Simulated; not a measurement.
# Ni3Al3Tb3, PBE: a self-consistent calculation at fixed positions

Program: an electronic-structure code (development build), plane waves with its own PAW datasets. The cell is disordered. It was generated, and needn't be a real material.

## Input

Lengths are in Å, energies in eV and positions fractional. Keys for the starting density, mixing and convergence are left out.

```yaml
crystal:
  lattice:
    - [6.234543, 0.228722, -0.015217]
    - [0.065481, 4.361705, -0.827632]
    - [1.029249, 0.444945, 6.107254]
  atoms:
    - { symbol: Ni, position: [0.298708, 0.609158, 0.401161] }
    - { symbol: Al, position: [0.43033, 0.53711, 0.013792] }
    - { symbol: Al, position: [0.729159, 0.591223, 0.194908] }
    - { symbol: Al, position: [0.579579, 0.010535, 0.025636] }
    - { symbol: Ni, position: [0.093285, 0.253131, 0.04116] }
    - { symbol: Ni, position: [0.631276, 0.626179, 0.638607] }
    - { symbol: Tb, position: [0.375527, 0.14352, 0.645969] }
    - { symbol: Tb, position: [0.003155, 0.718877, 0.812115] }
    - { symbol: Tb, position: [0.931717, 0.155225, 0.459756] }
kpoints:
  mp_grid: { grid: [3, 4, 3], shift: [0.5, 0.0, 0.0] }
magnetization:
  spin_polarized: false
scf:
  occupations: { method: methfessel_paxton, width: 0.1146 }
  lower_state_search: "off"
hamiltonian:
  pseudopotentials: { kind: paw }
  xc: pbe
basis:
  ecutwfc: 420
```

## Result

- Free energy: -48946.1849 eV per cell, -5438.4650 eV per atom (its zero depends on the PAW datasets)
- Energy extrapolated to zero smearing: -48946.1799 eV per cell
- Valence electrons: 120
- k-points at the start of the run: 19
- Spin: not polarised

Electrons near each atom are the smooth valence density's integral over a sphere (radii in Å: Ni 1.38, Al 1.40, Tb 1.40). The spheres may overlap, only waves up to 11 Å⁻¹ are summed, and the values aren't ionic charges.

| Atom | Electrons |
|---|---|
| Ni 1 | 17.55 |
| Al 2 | 2.60 |
| Al 3 | 2.31 |
| Al 4 | 2.28 |
| Ni 5 | 17.60 |
| Ni 6 | 17.69 |
| Tb 7 | 17.12 |
| Tb 8 | 17.10 |
| Tb 9 | 16.98 |

Long-wave Fourier components of the smooth valence density, as its integral over the cell times exp(-iG·r), in electrons:

| h k l | d, Å | Re | Im |
|---|---|---|---|
| 1 0 0 | 6.137 | 13.4 | -15.9 |
| 0 0 1 | 6.079 | -23.0 | 20.6 |
| 1 0 1 | 4.748 | 11.6 | -9.12 |
| 0 1 0 | 4.402 | -10.3 | -2.75 |
| 1 0 -1 | 3.988 | 28.0 | 3.46 |
| 0 1 -1 | 3.789 | 14.7 | -8.26 |
| 1 1 0 | 3.703 | -1.25 | -11.3 |
| 1 -1 0 | 3.462 | 18.2 | 12.8 |
| 0 1 1 | 3.377 | -9.45 | -5.11 |
| 1 -1 1 | 3.294 | 33.6 | 2.52 |
| 1 1 1 | 3.166 | -22.4 | -17.4 |
| 1 1 -1 | 3.159 | -18.3 | 20.7 |
| 2 0 0 | 3.068 | 12.8 | 1.65 |
| 0 0 2 | 3.039 | 13.6 | -5.32 |

This state isn't known to be the ground state.
